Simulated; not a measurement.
# Bi2O6Al2, a composed functional: a self-consistent calculation at fixed positions

Program: an electronic-structure code (development build), plane waves with its own PAW datasets. The cell is disordered. It was generated, and needn't be a real material.

## Input

Lengths are in Å, energies in eV and positions fractional. Keys for the starting density, mixing and convergence are left out.

```yaml
crystal:
  lattice:
    - [5.137112, 0.34127, -0.923912]
    - [-0.608893, 3.99835, -0.329325]
    - [-0.232138, 0.424631, 5.799865]
  atoms:
    - { symbol: Bi, position: [0.995305, 0.167508, 0.276014] }
    - { symbol: Bi, position: [0.417582, 0.544344, 0.994863] }
    - { symbol: O, position: [0.630205, 0.529854, 0.403394] }
    - { symbol: O, position: [0.460133, 0.129154, 0.29328] }
    - { symbol: O, position: [0.309994, 0.710357, 0.358265] }
    - { symbol: O, position: [0.758847, 0.431955, 0.793044] }
    - { symbol: O, position: [0.107607, 0.965598, 0.927184] }
    - { symbol: O, position: [0.888814, 0.659854, 0.06375] }
    - { symbol: Al, position: [0.458106, 0.03982, 0.669581] }
    - { symbol: Al, position: [0.033364, 0.667386, 0.600861] }
kpoints:
  mp_grid: { grid: [4, 5, 3], shift: [0.5, 0.0, 0.0] }
magnetization:
  spin_polarized: false
scf:
  occupations: { method: gaussian, width: 0.022 }
  lower_state_search: "off"
hamiltonian:
  pseudopotentials: { kind: paw }
  xc: { exchange: { b88: 0.65, rpw86: 0.35 }, correlation: lda }
basis:
  ecutwfc: 420
```

## Result

- Free energy: -29669.0913 eV per cell, -2966.9091 eV per atom (its zero depends on the PAW datasets)
- Energy extrapolated to zero smearing: -29669.0904 eV per cell
- Valence electrons: 72
- k-points at the start of the run: 30
- Spin: not polarised

Electrons near each atom are the smooth valence density's integral over a sphere (radii in Å: Bi 1.40, O 0.95, Al 1.40). The spheres may overlap, only waves up to 11 Å⁻¹ are summed, and the values aren't ionic charges.

| Atom | Electrons |
|---|---|
| Bi 1 | 12.82 |
| Bi 2 | 12.82 |
| O 3 | 5.54 |
| O 4 | 5.56 |
| O 5 | 5.62 |
| O 6 | 5.58 |
| O 7 | 5.59 |
| O 8 | 5.56 |
| Al 9 | 2.09 |
| Al 10 | 2.25 |

Long-wave Fourier components of the smooth valence density, as its integral over the cell times exp(-iG·r), in electrons:

| h k l | d, Å | Re | Im |
|---|---|---|---|
| 0 0 1 | 5.689 | 9.79 | -16.0 |
| 1 0 0 | 5.101 | -0.65 | -3.12 |
| 1 0 -1 | 4.272 | 5.66 | -0.93 |
| 0 1 0 | 4.048 | -9.33 | 0.19 |
| 1 0 1 | 3.453 | -1.61 | -3.77 |
| 0 1 -1 | 3.326 | -0.71 | 9.35 |
| 1 -1 0 | 3.286 | 8.15 | -3.58 |
| 0 1 1 | 3.270 | -8.37 | -0.23 |
| 1 1 0 | 3.066 | 15.9 | -11.5 |
| 1 -1 -1 | 3.008 | 0.33 | 0.41 |
| 1 1 -1 | 2.873 | 4.89 | 3.79 |
| 0 0 2 | 2.844 | -0.94 | 15.3 |
| 1 0 -2 | 2.743 | -9.19 | -0.40 |
| 1 -1 1 | 2.707 | 13.4 | -3.58 |

This state isn't known to be the ground state.
